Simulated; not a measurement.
# I4Tl2Ag2, r2SCAN: a self-consistent calculation at fixed positions

Program: an electronic-structure code (development build), plane waves with its own PAW datasets. The cell is strained, with displaced atoms. It was generated, and needn't be a real material.

## Input

Lengths are in Å, energies in eV and positions fractional. Keys for the starting density, mixing and convergence are left out.

```yaml
crystal:
  lattice:
    - [-4.144889, 4.187187, 3.758863]
    - [4.230596, -4.190136, 3.85539]
    - [4.080299, 4.125546, -3.762074]
  atoms:
    - { symbol: I, position: [0.735463, 0.211822, 0.917598] }
    - { symbol: I, position: [0.179929, 0.253472, 0.468094] }
    - { symbol: I, position: [0.301309, 0.804169, 0.140216] }
    - { symbol: I, position: [0.866471, 0.681683, 0.526999] }
    - { symbol: Tl, position: [0.169664, 0.230634, 0.982266] }
    - { symbol: Tl, position: [0.798873, 0.78573, 0.01289] }
    - { symbol: Ag, position: [0.222462, 0.702009, 0.457859] }
    - { symbol: Ag, position: [0.760427, 0.252825, 0.495555] }
kpoints:
  mp_grid: { grid: [3, 3, 3], shift: [0.5, 0.0, 0.5] }
magnetization:
  spin_polarized: false
scf:
  occupations: { method: cold, width: 0.0255 }
  lower_state_search: "off"
hamiltonian:
  pseudopotentials: { kind: paw }
  xc: r2scan
basis:
  ecutwfc: 500
```

## Result

- Free energy: -68240.2521 eV per cell, -8530.0315 eV per atom (its zero depends on the PAW datasets)
- Energy extrapolated to zero smearing: -68240.2521 eV per cell
- Valence electrons: 132
- k-points at the start of the run: 14
- Spin: not polarised

Electrons near each atom are the smooth valence density's integral over a sphere (radii in Å: I 1.40, Tl 1.40, Ag 1.40). The spheres may overlap, only waves up to 11 Å⁻¹ are summed, and the values aren't ionic charges.

| Atom | Electrons |
|---|---|
| I 1 | 15.12 |
| I 2 | 15.11 |
| I 3 | 15.14 |
| I 4 | 15.17 |
| Tl 5 | 11.24 |
| Tl 6 | 11.18 |
| Ag 7 | 18.02 |
| Ag 8 | 17.92 |

Long-wave Fourier components of the smooth valence density, as its integral over the cell times exp(-iG·r), in electrons:

| h k l | d, Å | Re | Im |
|---|---|---|---|
| 1 -1 0 | 5.922 | -23.2 | 1.06 |
| 0 0 1 | 5.831 | -18.5 | -9.01 |
| 0 1 0 | 5.677 | 0.28 | -2.72 |
| 0 1 -1 | 5.615 | 2.90 | 0.51 |
| 1 0 0 | 5.613 | 22.0 | -0.62 |
| 1 0 -1 | 5.551 | 8.78 | 3.22 |
| 1 -1 1 | 4.156 | 13.9 | 14.2 |
| 1 -1 -1 | 4.154 | 9.73 | 0.72 |
| 1 1 -1 | 3.806 | 3.62 | -0.49 |
| 1 -2 0 | 3.384 | -20.1 | 8.79 |
| 1 -2 1 | 3.371 | 20.4 | -12.4 |
| 0 1 1 | 3.349 | 30.1 | -2.07 |
| 2 -1 0 | 3.343 | 28.4 | -8.53 |
| 1 0 1 | 3.336 | -30.8 | 6.63 |

This state isn't known to be the ground state.
